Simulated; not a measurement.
# YTe, a composed functional: a self-consistent calculation at fixed positions

Program: an electronic-structure code (development build), plane waves with its own PAW datasets. The cell is a known structure type with other elements put in, at an estimated volume. It was generated, and needn't be a real material.

## Input

Lengths are in Å, energies in eV and positions fractional. Keys for the starting density, mixing and convergence are left out.

```yaml
crystal:
  lattice:
    - [0.0, 3.107574, 3.107574]
    - [3.107574, 0.0, 3.107574]
    - [3.107574, 3.107574, 0.0]
  atoms:
    - { symbol: "Y", position: [0.0, 0.0, 0.0] }
    - { symbol: Te, position: [0.5, 0.5, 0.5] }
kpoints:
  mp_grid: { grid: [5, 5, 5], shift: [0.0, 0.0, 0.0] }
magnetization:
  spin_polarized: false
scf:
  occupations: { method: fermi_dirac, width: 0.0302 }
  lower_state_search: "off"
hamiltonian:
  pseudopotentials: { kind: paw }
  xc:
    exchange: { pbe: { weight: 1.0, kappa: 0.56, mu: 0.1276 } }
    correlation: pbe
basis:
  ecutwfc: 420
```

## Result

- Free energy: -10683.9954 eV per cell, -5341.9977 eV per atom (its zero depends on the PAW datasets)
- Energy extrapolated to zero smearing: -10683.9921 eV per cell
- Valence electrons: 27
- k-points at the start of the run: 10
- Spin: not polarised

Electrons near each atom are the smooth valence density's integral over a sphere (radii in Å: Y 1.40, Te 1.40). The spheres may overlap, only waves up to 11 Å⁻¹ are summed, and the values aren't ionic charges.

| Atom | Electrons |
|---|---|
| Y 1 | 8.83 |
| Te 2 | 14.23 |

Long-wave Fourier components of the smooth valence density, as its integral over the cell times exp(-iG·r), in electrons:

| h k l | d, Å | Re | Im |
|---|---|---|---|
| 0 0 1 | 3.588 | -4.57 | 0.00 |
| 0 1 0 | 3.588 | -4.57 | 0.00 |
| 1 0 0 | 3.588 | -4.57 | 0.00 |
| 1 1 1 | 3.588 | -4.57 | 0.00 |
| 0 1 1 | 3.108 | 15.0 | 0.00 |
| 1 0 1 | 3.108 | 15.0 | 0.00 |
| 1 1 0 | 3.108 | 15.0 | 0.00 |
| 0 1 -1 | 2.197 | 10.1 | 0.00 |
| 1 0 -1 | 2.197 | 10.1 | 0.00 |
| 1 1 2 | 2.197 | 10.1 | 0.00 |
| 1 2 1 | 2.197 | 10.1 | 0.00 |
| 1 -1 0 | 2.197 | 10.1 | 0.00 |
| 2 1 1 | 2.197 | 10.1 | 0.00 |
| 0 1 2 | 1.874 | -2.93 | 0.00 |

This state isn't known to be the ground state.
